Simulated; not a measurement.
# TbRh2Si2, RPBE: a self-consistent calculation at fixed positions

Program: an electronic-structure code (development build), plane waves with its own PAW datasets. The cell is a known structure type with other elements put in, at an estimated volume. It was generated, and needn't be a real material.

## Input

Lengths are in Å, energies in eV and positions fractional. Keys for the starting density, mixing and convergence are left out.

```yaml
crystal:
  lattice:
    - [0.0, 4.13173879, 0.0]
    - [4.13173879, 0.0, 0.0]
    - [2.0658699, 2.0658699, -5.16611668]
  atoms:
    - { symbol: Tb, position: [0.0, 0.0, 0.0] }
    - { symbol: Rh, position: [0.75, 0.25, 0.5] }
    - { symbol: Rh, position: [0.25, 0.75, 0.5] }
    - { symbol: Si, position: [0.383, 0.383, 0.234] }
    - { symbol: Si, position: [0.617, 0.617, 0.766] }
kpoints:
  mp_grid: { grid: [5, 5, 4], shift: [0.0, 0.0, 0.0] }
magnetization:
  spin_polarized: false
scf:
  occupations: { method: fermi_dirac }
  lower_state_search: "off"
hamiltonian:
  pseudopotentials: { kind: paw }
  xc: rpbe
basis:
  ecutwfc: 420
```

## Result

- Free energy: -24053.4463 eV per cell, -4810.6893 eV per atom (its zero depends on the PAW datasets)
- Energy extrapolated to zero smearing: -24053.0074 eV per cell
- Valence electrons: 61
- k-points at the start of the run: 33
- Spin: not polarised

Electrons near each atom are the smooth valence density's integral over a sphere (radii in Å: Tb 1.40, Rh 1.40, Si 1.40). The spheres may overlap, only waves up to 11 Å⁻¹ are summed, and the values aren't ionic charges.

| Atom | Electrons |
|---|---|
| Tb 1 | 16.82 |
| Rh 2 | 16.36 |
| Rh 3 | 16.36 |
| Si 4 | 3.65 |
| Si 5 | 3.65 |

Long-wave Fourier components of the smooth valence density, as its integral over the cell times exp(-iG·r), in electrons:

| h k l | d, Å | Re | Im |
|---|---|---|---|
| 0 0 1 | 5.166 | -12.7 | 0.00 |
| 0 1 0 | 3.836 | 10.9 | 0.00 |
| 0 1 1 | 3.836 | 10.9 | 0.00 |
| 1 0 0 | 3.836 | 10.9 | 0.00 |
| 1 0 1 | 3.836 | 10.9 | 0.00 |
| 1 1 1 | 2.922 | -7.60 | 0.00 |
| 1 -1 0 | 2.922 | -7.60 | 0.00 |
| 0 1 2 | 2.646 | 11.3 | 0.00 |
| 0 1 -1 | 2.646 | 11.3 | 0.00 |
| 1 0 2 | 2.646 | 11.3 | 0.00 |
| 1 0 -1 | 2.646 | 11.3 | 0.00 |
| 0 0 2 | 2.583 | 27.5 | 0.00 |
| 1 1 2 | 2.543 | 28.4 | 0.00 |
| 1 1 0 | 2.543 | 28.4 | 0.00 |

This state isn't known to be the ground state.
